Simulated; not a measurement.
# Cd3Nb, r2SCAN: a self-consistent calculation at fixed positions

Program: an electronic-structure code (development build), plane waves with its own PAW datasets. The cell matches entry 2310296 of the Crystallography Open Database, at 1.020 times its volume per atom.

## Input

Lengths are in Å, energies in eV and positions fractional. Keys for the starting density, mixing and convergence are left out.

```yaml
crystal:
  lattice:
    - [4.24323502, 0.0, 0.0]
    - [0.0, 4.24323502, 0.0]
    - [0.0, 0.0, 4.24323502]
  atoms:
    - { symbol: Cd, position: [0.0, 0.5, 0.5] }
    - { symbol: Cd, position: [0.5, 0.0, 0.5] }
    - { symbol: Cd, position: [0.5, 0.5, 0.0] }
    - { symbol: Nb, position: [0.0, 0.0, 0.0] }
kpoints:
  mp_grid: { grid: [4, 4, 4], shift: [0.0, 0.0, 0.0] }
magnetization:
  spin_polarized: false
scf:
  occupations: { method: tetrahedron }
  lower_state_search: "off"
hamiltonian:
  pseudopotentials: { kind: paw }
  xc: r2scan
basis:
  ecutwfc: 500
```

## Result

- Free energy: -29367.7196 eV per cell, -7341.9299 eV per atom (its zero depends on the PAW datasets)
- Valence electrons: 73
- k-points at the start of the run: 10
- Spin: not polarised

Electrons near each atom are the smooth valence density's integral over a sphere (radii in Å: Cd 1.40, Nb 1.40). The spheres may overlap, only waves up to 11 Å⁻¹ are summed, and the values aren't ionic charges.

| Atom | Electrons |
|---|---|
| Cd 1 | 18.94 |
| Cd 2 | 18.94 |
| Cd 3 | 18.94 |
| Nb 4 | 11.14 |

Long-wave Fourier components of the smooth valence density, as its integral over the cell times exp(-iG·r), in electrons:

| h k l | d, Å | Re | Im |
|---|---|---|---|
| 0 0 1 | 4.243 | -6.96 | 0.00 |
| 0 1 0 | 4.243 | -6.96 | 0.00 |
| 1 0 0 | 4.243 | -6.96 | 0.00 |
| 0 1 1 | 3.000 | -6.83 | 0.00 |
| 0 1 -1 | 3.000 | -6.83 | 0.00 |
| 1 0 1 | 3.000 | -6.83 | 0.00 |
| 1 0 -1 | 3.000 | -6.83 | 0.00 |
| 1 1 0 | 3.000 | -6.83 | 0.00 |
| 1 -1 0 | 3.000 | -6.83 | 0.00 |
| 1 1 1 | 2.450 | 39.5 | 0.00 |
| 1 1 -1 | 2.450 | 39.5 | 0.00 |
| 1 -1 1 | 2.450 | 39.5 | 0.00 |
| 1 -1 -1 | 2.450 | 39.5 | 0.00 |
| 0 0 2 | 2.122 | 33.7 | 0.00 |

This state isn't known to be the ground state.
